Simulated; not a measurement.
# LiZnP, PBE: a self-consistent calculation at fixed positions

Program: an electronic-structure code (development build), plane waves with its own PAW datasets. The cell is strained, with displaced atoms. It was generated, and needn't be a real material.

## Input

Lengths are in Å, energies in eV and positions fractional. Keys for the starting density, mixing and convergence are left out.

```yaml
crystal:
  lattice:
    - [0.004789, 2.912046, 2.90775]
    - [2.894556, -0.002662, 2.915201]
    - [2.897038, 2.92198, -0.005144]
  atoms:
    - { symbol: Li, position: [0.742544, 0.762965, 0.79948] }
    - { symbol: Zn, position: [0.230011, 0.239961, 0.259881] }
    - { symbol: P, position: [0.99675, 0.021881, 0.004209] }
kpoints:
  mp_grid: { grid: [5, 5, 5], shift: [0.0, 0.5, 0.5] }
magnetization:
  spin_polarized: false
scf:
  occupations: { method: fermi_dirac }
  lower_state_search: "off"
hamiltonian:
  pseudopotentials: { kind: paw }
  xc: pbe
basis:
  ecutwfc: 420
```

## Result

- Free energy: -4281.0100 eV per cell, -1427.0033 eV per atom (its zero depends on the PAW datasets)
- Energy extrapolated to zero smearing: -4281.0099 eV per cell
- Valence electrons: 20
- k-points at the start of the run: 63
- Spin: not polarised

Electrons near each atom are the smooth valence density's integral over a sphere (radii in Å: Li 1.40, Zn 1.40, P 1.39). The spheres may overlap, only waves up to 11 Å⁻¹ are summed, and the values aren't ionic charges.

| Atom | Electrons |
|---|---|
| Li 1 | 2.95 |
| Zn 2 | 11.27 |
| P 3 | 4.61 |

Long-wave Fourier components of the smooth valence density, as the integral over the cell of the density times exp(-iG·r), in electrons:

| h k l | d, Å | Re | Im |
|---|---|---|---|
| 0 0 1 | 3.365 | 2.35 | -7.08 |
| 0 1 0 | 3.361 | 2.97 | -7.25 |
| 1 1 1 | 3.357 | 0.47 | 6.67 |
| 1 0 0 | 3.350 | 3.28 | -6.82 |
| 1 0 1 | 2.918 | -8.31 | -0.05 |
| 1 1 0 | 2.914 | -8.26 | -1.70 |
| 0 1 1 | 2.893 | -8.27 | 0.42 |
| 0 1 -1 | 2.067 | 8.35 | 1.13 |
| 2 1 1 | 2.058 | 8.08 | 1.16 |
| 1 1 2 | 2.057 | 8.04 | -0.55 |
| 1 2 1 | 2.054 | 8.09 | 0.53 |
| 1 0 -1 | 2.052 | 8.18 | 1.77 |
| 1 -1 0 | 2.052 | 8.34 | 0.65 |
| 1 0 2 | 1.761 | -0.81 | 4.53 |

This state isn't known to be the ground state.
